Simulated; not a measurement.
# Rh6Pa2, BLYP: a self-consistent calculation at fixed positions

Program: an electronic-structure code (development build), plane waves with its own PAW datasets. The cell is disordered. It was generated, and needn't be a real material.

## Input

Lengths are in Å, energies in eV and positions fractional. Keys for the starting density, mixing and convergence are left out.

```yaml
crystal:
  lattice:
    - [5.216636, -0.736839, 1.485571]
    - [-0.509113, 5.119304, 0.808037]
    - [-1.161648, -0.001792, 4.788015]
  atoms:
    - { symbol: Rh, position: [0.171312, 0.45707, 0.846158] }
    - { symbol: Rh, position: [0.94413, 0.640698, 0.472853] }
    - { symbol: Rh, position: [0.772007, 0.159452, 0.941176] }
    - { symbol: Rh, position: [0.431181, 0.690877, 0.440093] }
    - { symbol: Rh, position: [0.575891, 0.639553, 0.98555] }
    - { symbol: Rh, position: [0.060727, 0.107067, 0.49453] }
    - { symbol: Pa, position: [0.21288, 0.93892, 0.006979] }
    - { symbol: Pa, position: [0.57401, 0.218683, 0.43887] }
kpoints:
  mp_grid: { grid: [4, 4, 4], shift: [0.5, 0.0, 0.5] }
magnetization:
  spin_polarized: false
scf:
  occupations: { method: fermi_dirac, width: 0.1293 }
  lower_state_search: "off"
hamiltonian:
  pseudopotentials: { kind: paw }
  xc: blyp
basis:
  ecutwfc: 420
```

## Result

- Free energy: -65864.0782 eV per cell, -8233.0098 eV per atom (its zero depends on the PAW datasets)
- Energy extrapolated to zero smearing: -65863.8670 eV per cell
- Valence electrons: 128
- k-points at the start of the run: 32
- Spin: not polarised

Electrons near each atom are the smooth valence density's integral over a sphere (radii in Å: Rh 1.40, Pa 1.40). The spheres may overlap, only waves up to 11 Å⁻¹ are summed, and the values aren't ionic charges.

| Atom | Electrons |
|---|---|
| Rh 1 | 16.85 |
| Rh 2 | 16.58 |
| Rh 3 | 16.61 |
| Rh 4 | 16.76 |
| Rh 5 | 16.53 |
| Rh 6 | 16.63 |
| Pa 7 | 10.09 |
| Pa 8 | 10.09 |

Long-wave Fourier components of the smooth valence density, as its integral over the cell times exp(-iG·r), in electrons:

| h k l | d, Å | Re | Im |
|---|---|---|---|
| 1 0 0 | 5.367 | 3.84 | -3.04 |
| 0 1 0 | 5.032 | -8.39 | 5.28 |
| 0 0 1 | 4.839 | -5.25 | 6.27 |
| 1 -1 0 | 4.086 | 1.05 | 17.9 |
| 0 1 1 | 3.861 | 7.88 | -12.6 |
| 1 0 1 | 3.732 | -8.27 | 15.6 |
| 1 0 -1 | 3.470 | -14.9 | -0.62 |
| 1 1 0 | 3.361 | 14.0 | -9.59 |
| 1 -1 -1 | 3.277 | 8.26 | 15.6 |
| 0 1 -1 | 3.206 | -10.2 | -0.99 |
| 1 1 1 | 3.009 | -2.25 | -3.44 |
| 1 -1 1 | 2.987 | -14.2 | 10.0 |
| 2 0 0 | 2.683 | 10.5 | -11.2 |
| 2 -1 0 | 2.584 | 4.35 | -16.7 |

This state isn't known to be the ground state.
